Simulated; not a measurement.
# Ag4C6Br2, r2SCAN with spin-orbit coupling: a self-consistent calculation at fixed positions

Program: an electronic-structure code (development build), plane waves with its own PAW datasets. The cell is a known structure type with other elements put in, then strained and with its atoms displaced. It was generated, and needn't be a real material.

## Input

Lengths are in Å, energies in eV and positions fractional. Keys for the starting density, mixing and convergence are left out.

```yaml
crystal:
  lattice:
    - [3.605989, 3.897294, 0.100212]
    - [3.704703, -3.985026, -0.005925]
    - [1.132762, -0.101203, -6.638105]
  atoms:
    - { symbol: Ag, position: [0.143875, 0.898083, 0.97654] }
    - { symbol: Ag, position: [0.875484, 0.177567, 0.521248] }
    - { symbol: Ag, position: [0.653843, 0.355695, 0.914109] }
    - { symbol: Ag, position: [0.355735, 0.649483, 0.410267] }
    - { symbol: C, position: [0.166636, 0.102494, 0.709305] }
    - { symbol: C, position: [0.092437, 0.15994, 0.181126] }
    - { symbol: C, position: [0.06818, 0.431133, 0.004308] }
    - { symbol: C, position: [0.449102, 0.036259, 0.499635] }
    - { symbol: C, position: [0.383152, 0.334936, 0.233571] }
    - { symbol: C, position: [0.297192, 0.408892, 0.695766] }
    - { symbol: Br, position: [0.598036, 0.898897, 0.920704] }
    - { symbol: Br, position: [0.901747, 0.592967, 0.449018] }
kpoints:
  mp_grid: { grid: [4, 4, 3], shift: [0.0, 0.0, 0.5] }
magnetization:
  noncollinear: true
  spin_orbit: true
scf:
  occupations: { method: fermi_dirac }
hamiltonian:
  pseudopotentials: { kind: paw_fr }
  xc: r2scan
basis:
  ecutwfc: 500
```

## Result

- Free energy: -37448.4244 eV per cell, -3120.7020 eV per atom (its zero depends on the PAW datasets)
- Energy extrapolated to zero smearing: -37448.3270 eV per cell
- Valence electrons: 114
- k-points at the start of the run: 26
- Spin: spinor wavefunctions, with every site's spin moment under 0.01 μB

Electrons near each atom are the smooth valence density's integral over a sphere (radii in Å: Ag 1.40, C 1.06, Br 1.40). The spheres may overlap, only waves up to 11 Å⁻¹ are summed, and the values aren't ionic charges.

| Atom | Electrons |
|---|---|
| Ag 1 | 18.34 |
| Ag 2 | 18.29 |
| Ag 3 | 17.99 |
| Ag 4 | 18.21 |
| C 5 | 3.62 |
| C 6 | 3.49 |
| C 7 | 3.26 |
| C 8 | 3.17 |
| C 9 | 3.29 |
| C 10 | 3.34 |
| Br 11 | 6.23 |
| Br 12 | 6.38 |

Long-wave Fourier components of the smooth valence density, as its integral over the cell times exp(-iG·r), in electrons:

| h k l | d, Å | Re | Im |
|---|---|---|---|
| 0 0 1 | 6.650 | -0.46 | 5.32 |
| 0 1 0 | 5.377 | 0.61 | -10.2 |
| 1 0 0 | 5.271 | 3.19 | -7.07 |
| 0 1 1 | 4.485 | 18.3 | 6.74 |
| 1 0 1 | 4.337 | -12.6 | -0.35 |
| 1 0 -1 | 3.952 | 9.71 | -2.35 |
| 1 -1 0 | 3.939 | -9.67 | 1.08 |
| 0 1 -1 | 3.932 | -4.25 | -4.40 |
| 1 1 0 | 3.611 | 40.9 | -10.2 |
| 1 -1 -1 | 3.430 | -5.98 | -38.3 |
| 1 1 1 | 3.402 | 2.52 | 2.36 |
| 1 -1 1 | 3.350 | 16.0 | -40.2 |
| 0 0 2 | 3.325 | 39.2 | 23.9 |
| 0 1 2 | 3.014 | -3.41 | -10.0 |

This state isn't known to be the ground state.
